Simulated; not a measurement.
# I6Rb2Te, LDA: a self-consistent calculation at fixed positions

Program: an electronic-structure code (development build), plane waves with its own PAW datasets. The cell is a slab in vacuum. It was generated, and needn't be a real material.

## Input

Lengths are in Å, energies in eV and positions fractional. Keys for the starting density, mixing and convergence are left out.

```yaml
crystal:
  lattice:
    - [8.561967, 0.0, 0.0]
    - [4.541342, 7.038508, 0.0]
    - [0.0, 0.0, 21.1622966]
  atoms:
    - { symbol: I, position: [0.524647, 0.02913, 0.59834227] }
    - { symbol: I, position: [0.352417, 0.367305, 0.4174602] }
    - { symbol: I, position: [0.836302, 0.317654, 0.40165773] }
    - { symbol: I, position: [0.019826, 0.03477, 0.58515879] }
    - { symbol: I, position: [0.972352, 0.569368, 0.58706838] }
    - { symbol: I, position: [0.382959, 0.849973, 0.42167917] }
    - { symbol: Rb, position: [0.593081, 0.501773, 0.59398434] }
    - { symbol: Rb, position: [0.882616, 0.801664, 0.41126906] }
    - { symbol: Te, position: [0.240683, 0.144456, 0.51086191] }
kpoints:
  mp_grid: { grid: [3, 3, 1], shift: [0.5, 0.5, 0.0] }
magnetization:
  spin_polarized: false
scf:
  occupations: { method: fermi_dirac, width: 0.0145 }
  lower_state_search: "off"
hamiltonian:
  pseudopotentials: { kind: paw }
  xc: lda
efield:
  axis: 3
  dipole_correction: true
basis:
  ecutwfc: 420
```

## Result

- Free energy: -57308.1973 eV per cell, -6367.5775 eV per atom (its zero depends on the PAW datasets)
- Energy extrapolated to zero smearing: -57308.1973 eV per cell
- Valence electrons: 136
- k-points at the start of the run: 5
- Spin: not polarised

Electrons near each atom are the smooth valence density's integral over a sphere (radii in Å: I 1.40, Rb 1.40, Te 1.40). The spheres may overlap, only waves up to 11 Å⁻¹ are summed, and the values aren't ionic charges.

| Atom | Electrons |
|---|---|
| I 1 | 15.05 |
| I 2 | 15.02 |
| I 3 | 15.03 |
| I 4 | 15.04 |
| I 5 | 15.05 |
| I 6 | 15.03 |
| Rb 7 | 7.41 |
| Rb 8 | 7.41 |
| Te 9 | 13.81 |

Long-wave Fourier components of the smooth valence density, as its integral over the cell times exp(-iG·r), in electrons:

| h k l | d, Å | Re | Im |
|---|---|---|---|
| 0 0 1 | 21.162 | -116 | 2.31 |
| 0 0 2 | 10.581 | 64.9 | -3.38 |
| 1 1 0 | 7.434 | -15.0 | -15.8 |
| 1 0 0 | 7.194 | 3.01 | -11.3 |
| 0 0 3 | 7.054 | -3.17 | 2.72 |
| 0 1 0 | 7.038 | 11.8 | -16.8 |
| 1 1 1 | 7.014 | 11.0 | 5.60 |
| 1 1 -1 | 7.014 | 16.9 | 23.4 |
| 1 0 1 | 6.812 | -6.32 | 18.7 |
| 1 0 -1 | 6.812 | 1.02 | 6.66 |
| 0 1 1 | 6.679 | -14.9 | 23.7 |
| 0 1 -1 | 6.679 | -7.55 | 6.14 |
| 1 1 2 | 6.083 | -6.99 | 2.82 |
| 1 1 -2 | 6.083 | -15.5 | -25.2 |

This state isn't known to be the ground state.
